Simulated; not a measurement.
# Ba3Pb3Na3, PBE: a self-consistent calculation at fixed positions

Program: an electronic-structure code (development build), plane waves with its own PAW datasets. The cell is a known structure type with other elements put in, at an estimated volume. It was generated, and needn't be a real material.

## Input

Lengths are in Å, energies in eV and positions fractional. Keys for the starting density, mixing and convergence are left out.

```yaml
crystal:
  lattice:
    - [4.304887, 7.456278, 0.0]
    - [-4.304887, 7.456278, 0.0]
    - [0.0, 0.0, 5.102125]
  atoms:
    - { symbol: Ba, position: [0.4195, 0.5805, 0.0] }
    - { symbol: Ba, position: [0.5805, 0.0, 0.0] }
    - { symbol: Ba, position: [0.0, 0.4195, 0.0] }
    - { symbol: Pb, position: [0.0, 0.0, 0.0] }
    - { symbol: Na, position: [0.241, 0.0, 0.5] }
    - { symbol: Na, position: [0.0, 0.759, 0.5] }
    - { symbol: Na, position: [0.759, 0.241, 0.5] }
    - { symbol: Pb, position: [0.6667, 0.6666, 0.5] }
    - { symbol: Pb, position: [0.3333, 0.3334, 0.5] }
kpoints:
  mp_grid: { grid: [3, 3, 4], shift: [0.0, 0.0, 0.0] }
magnetization:
  spin_polarized: false
scf:
  occupations: { method: gaussian, width: 0.0166 }
  lower_state_search: "off"
hamiltonian:
  pseudopotentials: { kind: paw }
  xc: pbe
basis:
  ecutwfc: 420
```

## Result

- Free energy: -58030.2973 eV per cell, -6447.8108 eV per atom (its zero depends on the PAW datasets)
- Energy extrapolated to zero smearing: -58030.2952 eV per cell
- Valence electrons: 99
- k-points at the start of the run: 12
- Spin: not polarised

Electrons near each atom are the smooth valence density's integral over a sphere (radii in Å: Ba 1.40, Pb 1.40, Na 1.40). The spheres may overlap, only waves up to 11 Å⁻¹ are summed, and the values aren't ionic charges.

| Atom | Electrons |
|---|---|
| Ba 1 | 7.36 |
| Ba 2 | 7.36 |
| Ba 3 | 7.36 |
| Pb 4 | 12.08 |
| Na 5 | 8.29 |
| Na 6 | 8.29 |
| Na 7 | 8.29 |
| Pb 8 | 12.10 |
| Pb 9 | 12.10 |

Long-wave Fourier components of the smooth valence density, as its integral over the cell times exp(-iG·r), in electrons:

| h k l | d, Å | Re | Im |
|---|---|---|---|
| 0 1 0 | 7.456 | 3.23 | 0.00 |
| 1 0 0 | 7.456 | 3.24 | 0.00 |
| 1 1 0 | 7.456 | 3.24 | 0.00 |
| 0 0 1 | 5.102 | -15.1 | 0.00 |
| 1 -1 0 | 4.305 | 17.0 | -4.00 |
| 1 2 0 | 4.305 | 17.0 | -4.00 |
| 2 1 0 | 4.305 | 17.0 | 4.00 |
| 0 1 1 | 4.211 | 7.63 | 0.00 |
| 0 1 -1 | 4.211 | 7.63 | 0.00 |
| 1 0 1 | 4.211 | 7.62 | 0.00 |
| 1 0 -1 | 4.211 | 7.62 | 0.00 |
| 1 1 1 | 4.211 | 7.62 | 0.00 |
| 1 1 -1 | 4.211 | 7.62 | 0.00 |
| 0 2 0 | 3.728 | 2.66 | 0.00 |

This state isn't known to be the ground state.
